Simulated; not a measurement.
# Co4N2, r2SCAN: a self-consistent calculation at fixed positions

Program: an electronic-structure code (development build), plane waves with its own PAW datasets. The cell is strained, with displaced atoms. It was generated, and needn't be a real material. It carries a charge of +2 e.

## Input

Lengths are in Å, energies in eV and positions fractional. Keys for the starting density, mixing and convergence are left out.

```yaml
crystal:
  lattice:
    - [2.816478, -0.056047, -0.064347]
    - [-0.090461, 4.768342, -0.039756]
    - [-0.097965, -0.0375, 4.052734]
  atoms:
    - { symbol: Co, position: [0.023111, 0.345907, 0.286022] }
    - { symbol: Co, position: [0.476377, 0.170894, 0.740126] }
    - { symbol: Co, position: [0.986729, 0.655644, 0.719879] }
    - { symbol: Co, position: [0.499511, 0.818273, 0.229614] }
    - { symbol: "N", position: [0.982911, 0.992214, 0.991508] }
    - { symbol: "N", position: [0.531949, 0.490583, 0.528746] }
kpoints:
  mp_grid: { grid: [6, 4, 5], shift: [0.5, 0.5, 0.0] }
magnetization:
  spin_polarized: false
scf:
  occupations: { method: fermi_dirac }
  lower_state_search: "off"
hamiltonian:
  pseudopotentials: { kind: paw }
  xc: r2scan
total_charge: 2
basis:
  ecutwfc: 500
```

## Result

- Free energy: -21328.6328 eV per cell, -3554.7721 eV per atom (its zero depends on the PAW datasets)
- Energy extrapolated to zero smearing: -21328.4920 eV per cell
- Valence electrons: 76
- k-points at the start of the run: 60
- Spin: not polarised

Electrons near each atom are the smooth valence density's integral over a sphere (radii in Å: Co 1.39, N 1.02). The spheres may overlap, only waves up to 11 Å⁻¹ are summed, and the values aren't ionic charges.

| Atom | Electrons |
|---|---|
| Co 1 | 17.25 |
| Co 2 | 17.26 |
| Co 3 | 17.75 |
| Co 4 | 17.00 |
| N 5 | 4.88 |
| N 6 | 5.38 |

Long-wave Fourier components of the smooth valence density, as the integral over the cell of the density times exp(-iG·r), in electrons:

| h k l | d, Å | Re | Im |
|---|---|---|---|
| 0 1 0 | 4.765 | -3.45 | 0.48 |
| 0 0 1 | 4.049 | -4.88 | 1.11 |
| 0 1 -1 | 3.115 | 7.78 | 2.52 |
| 0 1 1 | 3.057 | 11.9 | 3.31 |
| 1 0 0 | 2.812 | 0.05 | -1.59 |
| 1 -1 0 | 2.465 | -13.4 | -0.66 |
| 0 2 0 | 2.382 | -15.8 | -0.25 |
| 1 1 0 | 2.381 | -20.2 | -0.66 |
| 1 0 -1 | 2.363 | 0.85 | 0.16 |
| 1 0 1 | 2.260 | -1.27 | -0.06 |
| 1 -1 -1 | 2.136 | -34.4 | 1.30 |
| 1 1 -1 | 2.099 | 34.1 | 0.08 |
| 1 -1 1 | 2.076 | 36.8 | 2.83 |
| 0 2 -1 | 2.071 | -32.3 | -0.23 |

This state isn't known to be the ground state. Spin polarisation was switched off, and a magnetic state may lie much lower.
